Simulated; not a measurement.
# RbF3V, PBE +U with spin-orbit coupling: a self-consistent calculation at fixed positions

Program: an electronic-structure code (development build), plane waves with its own PAW datasets. The cell is strained, with displaced atoms. It was generated, and needn't be a real material.

## Input

Lengths are in Å, energies in eV and positions fractional. Keys for the starting density, mixing and convergence are left out.

```yaml
crystal:
  lattice:
    - [4.165753, -0.04404, -0.084546]
    - [-0.04404, 4.161655, -0.134518]
    - [-0.084546, -0.134518, 4.119851]
  atoms:
    - { symbol: Rb, position: [0.001563, 0.003207, 0.024622] }
    - { symbol: F, position: [0.533722, 0.506982, 0.005215] }
    - { symbol: F, position: [0.000223, 0.516882, 0.497579] }
    - { symbol: F, position: [0.501529, 0.986193, 0.523556] }
    - { symbol: V, position: [0.532016, 0.507829, 0.475917], spin: 2, spin_axis: [-0.61301, -0.37691, -0.69438] }
kpoints:
  mp_grid: { grid: [4, 4, 5], shift: [0.0, 0.0, 0.5] }
magnetization:
  noncollinear: true
  spin_orbit: true
scf:
  occupations: { method: gaussian, width: 0.0396 }
hamiltonian:
  pseudopotentials: { kind: paw_fr }
  xc: pbe
  hubbard:
    projectors: all-electron-ortho-atomic
    sites: [{ species: V, l: d, u_eff: 2.39 }]
basis:
  ecutwfc: 420
```

## Result

- Free energy: -8609.1546 eV per cell, -1721.8309 eV per atom (its zero depends on the PAW datasets)
- Energy extrapolated to zero smearing: -8609.1546 eV per cell
- Valence electrons: 43
- k-points at the start of the run: 80
- Spin: spinor wavefunctions
- Total spin moment of the cell: about (-1.8, -1.1, -2.1) μB

Electrons near each atom are the smooth valence density's integral over a sphere (radii in Å: Rb 1.40, F 0.96, V 1.40). The spheres may overlap, only waves up to 11 Å⁻¹ are summed, and the values aren't ionic charges. The spin moments are the program's own, under a smooth weight round each atom that overlaps its neighbours', so an atom can show some of a neighbour's spin and they needn't add up to the total.

| Atom | Electrons | Spin moment (x, y, z), μB |
|---|---|---|
| Rb 1 | 7.50 | -0.01, 0.00, -0.01 |
| F 2 | 6.76 | -0.15, -0.09, -0.17 |
| F 3 | 6.76 | -0.14, -0.09, -0.16 |
| F 4 | 6.75 | -0.13, -0.08, -0.15 |
| V 5 | 12.45 | -1.48, -0.91, -1.68 |

Eigenvalues of the Hubbard occupation matrices (spin and orbital together):

- V 5 3d: 0.04 0.04 0.04 0.10 0.10 0.12 0.12 0.99 0.99 1.00

Long-wave Fourier components of the smooth valence density, as its integral over the cell times exp(-iG·r), in electrons:

| h k l | d, Å | Re | Im |
|---|---|---|---|
| 1 0 0 | 4.162 | -10.1 | 3.31 |
| 0 1 0 | 4.154 | -10.4 | 1.86 |
| 0 0 1 | 4.111 | -10.3 | -1.76 |
| 0 1 -1 | 3.023 | 7.00 | -3.04 |
| 1 0 -1 | 2.988 | 6.47 | -0.47 |
| 1 -1 0 | 2.975 | 6.86 | -2.20 |
| 1 1 0 | 2.907 | 6.39 | -3.38 |
| 1 0 1 | 2.865 | 6.69 | -0.66 |
| 0 1 1 | 2.831 | 6.46 | 0.41 |
| 1 1 -1 | 2.462 | 10.7 | 2.66 |
| 1 -1 1 | 2.430 | 9.94 | -1.98 |
| 1 -1 -1 | 2.391 | 10.3 | 2.64 |
| 1 1 1 | 2.294 | 9.36 | -1.86 |
| 2 0 0 | 2.081 | 19.8 | -4.23 |

This state isn't known to be the ground state.
